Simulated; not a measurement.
# H8Cl2N4Zn, PBE: a self-consistent calculation at fixed positions

Program: an electronic-structure code (development build), plane waves with its own PAW datasets. The cell is strained, with displaced atoms. It was generated, and needn't be a real material.

## Input

Lengths are in Å, energies in eV and positions fractional. Keys for the starting density, mixing and convergence are left out.

```yaml
crystal:
  lattice:
    - [4.709968, 4.007437, 0.070356]
    - [4.498017, -3.766851, 0.058117]
    - [1.075727, 0.023443, -4.026614]
  atoms:
    - { symbol: H, position: [0.322204, 0.993542, 0.468557] }
    - { symbol: H, position: [0.993744, 0.666474, 0.537705] }
    - { symbol: H, position: [0.672001, 0.999125, 0.537343] }
    - { symbol: H, position: [0.998357, 0.314921, 0.463252] }
    - { symbol: Cl, position: [0.281102, 0.285807, 0.003977] }
    - { symbol: Cl, position: [0.712901, 0.704499, 0.996767] }
    - { symbol: "N", position: [0.23911, 0.848944, 0.625571] }
    - { symbol: "N", position: [0.145035, 0.764337, 0.3716] }
    - { symbol: "N", position: [0.763645, 0.140207, 0.370873] }
    - { symbol: "N", position: [0.851356, 0.237753, 0.636228] }
    - { symbol: H, position: [0.383821, 0.736265, 0.677021] }
    - { symbol: H, position: [0.267205, 0.622237, 0.322721] }
    - { symbol: H, position: [0.606045, 0.264637, 0.334352] }
    - { symbol: H, position: [0.735806, 0.387238, 0.672934] }
    - { symbol: Zn, position: [0.999221, 0.001806, 0.013507] }
kpoints:
  mp_grid: { grid: [3, 3, 5], shift: [0.0, 0.5, 0.0] }
magnetization:
  spin_polarized: false
scf:
  occupations: { method: fermi_dirac }
hamiltonian:
  pseudopotentials: { kind: paw }
  xc: pbe
basis:
  ecutwfc: 420
```

## Result

- Free energy: -7144.7414 eV per cell, -476.3161 eV per atom (its zero depends on the PAW datasets)
- Energy extrapolated to zero smearing: -7144.7414 eV per cell
- Valence electrons: 54
- k-points at the start of the run: 23
- Spin: not polarised

Electrons near each atom are the smooth valence density's integral over a sphere (radii in Å: H 0.66, Cl 1.28, N 1.02, Zn 1.40). The spheres may overlap, only waves up to 11 Å⁻¹ are summed, and the values aren't ionic charges.

| Atom | Electrons |
|---|---|
| H 1 | 0.82 |
| H 2 | 0.68 |
| H 3 | 0.78 |
| H 4 | 0.76 |
| Cl 5 | 6.21 |
| Cl 6 | 6.20 |
| N 7 | 5.32 |
| N 8 | 5.25 |
| N 9 | 5.17 |
| N 10 | 5.21 |
| H 11 | 0.90 |
| H 12 | 0.91 |
| H 13 | 0.77 |
| H 14 | 0.90 |
| Zn 15 | 11.44 |

Long-wave Fourier components of the smooth valence density, as its integral over the cell times exp(-iG·r), in electrons:

| h k l | d, Å | Re | Im |
|---|---|---|---|
| 1 0 0 | 6.015 | 13.8 | 0.05 |
| 0 1 0 | 5.711 | 13.4 | 0.01 |
| 1 1 0 | 4.460 | 15.4 | -0.42 |
| 0 0 1 | 4.041 | 4.63 | -0.70 |
| 1 -1 0 | 3.883 | 4.35 | 0.16 |
| 1 0 1 | 3.641 | 3.79 | -0.68 |
| 0 1 1 | 3.576 | 3.58 | -1.40 |
| 1 1 1 | 3.442 | 0.35 | -1.14 |
| 1 0 -1 | 3.126 | 3.48 | 0.85 |
| 0 1 -1 | 3.078 | 2.71 | 0.52 |
| 2 0 0 | 3.007 | -7.04 | -0.03 |
| 0 2 0 | 2.856 | -6.03 | -0.57 |
| 2 1 0 | 2.826 | 13.6 | 0.13 |
| 1 -1 -1 | 2.803 | 22.3 | 1.08 |

This state isn't known to be the ground state.
